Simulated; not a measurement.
# F6CaPb, PBE: a self-consistent calculation at fixed positions

Program: an electronic-structure code (development build), plane waves with its own PAW datasets. The cell is strained, with displaced atoms. It was generated, and needn't be a real material.

## Input

Lengths are in Å, energies in eV and positions fractional. Keys for the starting density, mixing and convergence are left out.

```yaml
crystal:
  lattice:
    - [0.02695, 4.203707, 4.260235]
    - [4.262547, -0.032238, 4.319423]
    - [4.251725, 4.252073, -0.021416]
  atoms:
    - { symbol: F, position: [0.73107, 0.233816, 0.267696] }
    - { symbol: F, position: [0.223756, 0.77786, 0.24775] }
    - { symbol: F, position: [0.235741, 0.766852, 0.747794] }
    - { symbol: F, position: [0.76706, 0.219527, 0.742437] }
    - { symbol: F, position: [0.247964, 0.263651, 0.748641] }
    - { symbol: F, position: [0.748302, 0.746149, 0.259901] }
    - { symbol: Ca, position: [0.516795, 0.512279, 0.445816] }
    - { symbol: Pb, position: [0.967039, 0.022568, 0.988423] }
kpoints:
  mp_grid: { grid: [4, 4, 4], shift: [0.5, 0.5, 0.0] }
magnetization:
  spin_polarized: false
scf:
  occupations: { method: gaussian, width: 0.0129 }
  lower_state_search: "off"
hamiltonian:
  pseudopotentials: { kind: paw }
  xc: pbe
basis:
  ecutwfc: 420
```

## Result

- Free energy: -18577.1571 eV per cell, -2322.1446 eV per atom (its zero depends on the PAW datasets)
- Energy extrapolated to zero smearing: -18577.1571 eV per cell
- Valence electrons: 66
- k-points at the start of the run: 32
- Spin: not polarised

Electrons near each atom are the smooth valence density's integral over a sphere (radii in Å: F 0.96, Ca 1.40, Pb 1.40). The spheres may overlap, only waves up to 11 Å⁻¹ are summed, and the values aren't ionic charges.

| Atom | Electrons |
|---|---|
| F 1 | 6.74 |
| F 2 | 6.69 |
| F 3 | 6.67 |
| F 4 | 6.75 |
| F 5 | 6.66 |
| F 6 | 6.72 |
| Ca 7 | 8.95 |
| Pb 8 | 12.16 |

Long-wave Fourier components of the smooth valence density, as its integral over the cell times exp(-iG·r), in electrons:

| h k l | d, Å | Re | Im |
|---|---|---|---|
| 0 1 0 | 4.961 | 5.73 | -0.77 |
| 0 0 1 | 4.944 | 1.67 | -1.71 |
| 1 1 1 | 4.912 | 2.41 | 0.17 |
| 1 0 0 | 4.870 | 4.17 | 2.78 |
| 1 1 0 | 4.300 | 28.9 | 1.33 |
| 0 1 1 | 4.244 | 28.6 | 1.57 |
| 1 0 1 | 4.243 | 28.7 | 4.00 |
| 0 1 -1 | 3.049 | 1.46 | -3.16 |
| 1 2 1 | 3.034 | 1.86 | 1.52 |
| 1 0 -1 | 3.007 | 1.41 | -3.62 |
| 1 1 2 | 3.006 | 1.23 | 2.37 |
| 1 -1 0 | 2.995 | 2.22 | 1.45 |
| 2 1 1 | 2.992 | 1.47 | 3.83 |
| 1 2 0 | 2.606 | 7.15 | 1.02 |

This state isn't known to be the ground state.
